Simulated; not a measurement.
# KTaBi3, r2SCAN: a self-consistent calculation at fixed positions

Program: an electronic-structure code (development build), plane waves with its own PAW datasets. The cell is a known structure type with other elements put in, at an estimated volume. It was generated, and needn't be a real material.

## Input

Lengths are in Å, energies in eV and positions fractional. Keys for the starting density, mixing and convergence are left out.

```yaml
crystal:
  lattice:
    - [4.919913, 0.0, 0.0]
    - [0.0, 4.919913, 0.0]
    - [0.0, 0.0, 4.919913]
  atoms:
    - { symbol: K, position: [0.0, 0.0, 0.0] }
    - { symbol: Ta, position: [0.5, 0.5, 0.5] }
    - { symbol: Bi, position: [0.5, 0.5, 0.0] }
    - { symbol: Bi, position: [0.0, 0.5, 0.5] }
    - { symbol: Bi, position: [0.5, 0.0, 0.5] }
kpoints:
  mp_grid: { grid: [4, 4, 4], shift: [0.5, 0.5, 0.5] }
magnetization:
  spin_polarized: false
scf:
  occupations: { method: fermi_dirac }
  lower_state_search: "off"
hamiltonian:
  pseudopotentials: { kind: paw }
  xc: r2scan
basis:
  ecutwfc: 500
```

## Result

- Free energy: -48714.3312 eV per cell, -9742.8662 eV per atom (its zero depends on the PAW datasets)
- Energy extrapolated to zero smearing: -48714.3236 eV per cell
- Valence electrons: 67
- k-points at the start of the run: 4
- Spin: not polarised

Electrons near each atom are the smooth valence density's integral over a sphere (radii in Å: K 1.40, Ta 1.40, Bi 1.40). The spheres may overlap, only waves up to 11 Å⁻¹ are summed, and the values aren't ionic charges.

| Atom | Electrons |
|---|---|
| K 1 | 7.92 |
| Ta 2 | 12.36 |
| Bi 3 | 13.31 |
| Bi 4 | 13.31 |
| Bi 5 | 13.31 |

Long-wave Fourier components of the smooth valence density, as its integral over the cell times exp(-iG·r), in electrons:

| h k l | d, Å | Re | Im |
|---|---|---|---|
| 0 0 1 | 4.920 | -14.6 | 0.00 |
| 0 1 0 | 4.920 | -14.6 | 0.00 |
| 1 0 0 | 4.920 | -14.6 | 0.00 |
| 0 1 1 | 3.479 | 4.34 | 0.00 |
| 0 1 -1 | 3.479 | 4.34 | 0.00 |
| 1 0 1 | 3.479 | 4.34 | 0.00 |
| 1 0 -1 | 3.479 | 4.34 | 0.00 |
| 1 1 0 | 3.479 | 4.34 | 0.00 |
| 1 -1 0 | 3.479 | 4.34 | 0.00 |
| 1 1 1 | 2.841 | 20.8 | 0.00 |
| 1 1 -1 | 2.841 | 20.8 | 0.00 |
| 1 -1 1 | 2.841 | 20.8 | 0.00 |
| 1 -1 -1 | 2.841 | 20.8 | 0.00 |
| 0 0 2 | 2.460 | 27.5 | 0.00 |

This state isn't known to be the ground state.
